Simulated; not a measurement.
# ScBa3Hg2, a composed functional: a self-consistent calculation at fixed positions

Program: an electronic-structure code (development build), plane waves with its own PAW datasets. The cell is a crystal's, with a point defect. It was generated, and needn't be a real material.

## Input

Lengths are in Å, energies in eV and positions fractional. Keys for the starting density, mixing and convergence are left out.

```yaml
crystal:
  lattice:
    - [0.001907, 8.144243, 0.002259]
    - [4.05499, 0.000954, -0.036972]
    - [2.09483, 2.034496, -7.444197]
  atoms:
    - { symbol: Sc, position: [0.188045, 0.371967, 0.260478] }
    - { symbol: Ba, position: [0.695081, 0.369129, 0.257776] }
    - { symbol: Ba, position: [0.319784, 0.630992, 0.738809] }
    - { symbol: Ba, position: [0.817558, 0.634993, 0.736205] }
    - { symbol: Hg, position: [0.003375, 0.996489, 0.99978] }
    - { symbol: Hg, position: [0.498471, 0.023105, 0.989337] }
kpoints:
  mp_grid: { grid: [1, 3, 2], shift: [0, 0, 0] }
magnetization:
  spin_polarized: false
scf:
  occupations: { method: fermi_dirac, width: 0.011 }
hamiltonian:
  pseudopotentials: { kind: paw }
  xc:
    exchange: pbe
    correlation: pbe
    exx: { coeff: 0.26, omega: 0.327 }
basis:
  ecutwfc: 420
```

## Result

The hybrid ran on the mesh above. Its free energy and density were then corrected to a 3×5×3 mesh, by adding the change that a PBE run showed between the two meshes.

- Free energy: -47634.0231 eV per cell, -7939.0039 eV per atom (its zero depends on the PAW datasets)
- Valence electrons: 81
- k-points at the start of the run: 4
- Spin: not polarised

Electrons near each atom are the smooth valence density's integral over a sphere (radii in Å: Sc 1.40, Ba 1.40, Hg 1.40). The spheres may overlap, only waves up to 11 Å⁻¹ are summed, and the values aren't ionic charges.

| Atom | Electrons |
|---|---|
| Sc 1 | 9.08 |
| Ba 2 | 7.35 |
| Ba 3 | 7.36 |
| Ba 4 | 7.36 |
| Hg 5 | 18.61 |
| Hg 6 | 18.60 |

Long-wave Fourier components of the smooth valence density, as its integral over the cell times exp(-iG·r), in electrons:

| h k l | d, Å | Re | Im |
|---|---|---|---|
| 1 0 0 | 7.855 | 0.86 | -1.90 |
| 0 0 1 | 7.425 | 34.6 | -0.43 |
| 1 0 1 | 6.288 | -1.78 | -2.68 |
| 1 0 -1 | 4.801 | 1.82 | 1.96 |
| 0 1 1 | 3.929 | 14.7 | 0.97 |
| 2 0 0 | 3.928 | 14.5 | -1.11 |
| 2 0 1 | 3.927 | 15.1 | 3.20 |
| 0 1 0 | 3.893 | 14.7 | -3.45 |
| 1 0 2 | 3.762 | -0.29 | -0.05 |
| 0 0 2 | 3.713 | 7.93 | 2.01 |
| 1 1 1 | 3.610 | 1.08 | 3.34 |
| 1 -1 0 | 3.595 | 1.06 | -0.32 |
| 1 -1 -1 | 3.425 | -2.44 | -1.28 |
| 1 1 0 | 3.391 | -2.28 | 2.84 |

This state isn't known to be the ground state.
